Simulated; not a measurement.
# SbMgCd, a composed functional: a self-consistent calculation at fixed positions

Program: an electronic-structure code (development build), plane waves with its own PAW datasets. The cell is a known structure type with other elements put in, then strained and with its atoms displaced. It was generated, and needn't be a real material.

## Input

Lengths are in Å, energies in eV and positions fractional. Keys for the starting density, mixing and convergence are left out.

```yaml
crystal:
  lattice:
    - [-0.107182, 3.268507, 3.290998]
    - [3.206299, -0.018415, 3.202231]
    - [3.275025, 3.248467, -0.087141]
  atoms:
    - { symbol: Sb, position: [0.001167, 0.056049, 0.012012] }
    - { symbol: Mg, position: [0.487347, 0.458618, 0.551957] }
    - { symbol: Cd, position: [0.263718, 0.273221, 0.216949] }
kpoints:
  mp_grid: { grid: [5, 5, 5], shift: [0.5, 0.5, 0.0] }
magnetization:
  spin_polarized: false
scf:
  occupations: { method: fermi_dirac, width: 0.0864 }
  lower_state_search: "off"
hamiltonian:
  pseudopotentials: { kind: paw }
  xc: { exchange: rpw86, correlation: pbe }
basis:
  ecutwfc: 420
```

## Result

- Free energy: -16769.1432 eV per cell, -5589.7144 eV per atom (its zero depends on the PAW datasets)
- Energy extrapolated to zero smearing: -16769.1239 eV per cell
- Valence electrons: 45
- k-points at the start of the run: 63
- Spin: not polarised

Electrons near each atom are the smooth valence density's integral over a sphere (radii in Å: Sb 1.40, Mg 1.40, Cd 1.40). The spheres may overlap, only waves up to 11 Å⁻¹ are summed, and the values aren't ionic charges.

| Atom | Electrons |
|---|---|
| Sb 1 | 13.24 |
| Mg 2 | 9.00 |
| Cd 3 | 19.04 |

Long-wave Fourier components of the smooth valence density, as its integral over the cell times exp(-iG·r), in electrons:

| h k l | d, Å | Re | Im |
|---|---|---|---|
| 1 0 0 | 3.874 | 1.50 | -16.2 |
| 0 0 1 | 3.843 | 6.38 | -13.4 |
| 0 1 0 | 3.738 | 0.10 | -20.7 |
| 1 1 1 | 3.710 | 2.10 | 10.7 |
| 0 1 1 | 3.291 | 1.81 | -5.34 |
| 1 1 0 | 3.287 | 2.03 | 2.39 |
| 1 0 1 | 3.268 | 2.51 | -4.30 |
| 1 0 -1 | 2.390 | 23.6 | -0.25 |
| 1 -1 0 | 2.332 | 23.7 | 1.87 |
| 2 1 1 | 2.317 | 23.2 | -3.54 |
| 0 1 -1 | 2.317 | 22.0 | -2.17 |
| 1 1 2 | 2.305 | 22.5 | -3.27 |
| 1 2 1 | 2.266 | 21.1 | -4.84 |
| 1 -1 -1 | 2.019 | 1.07 | 10.7 |

This state isn't known to be the ground state.
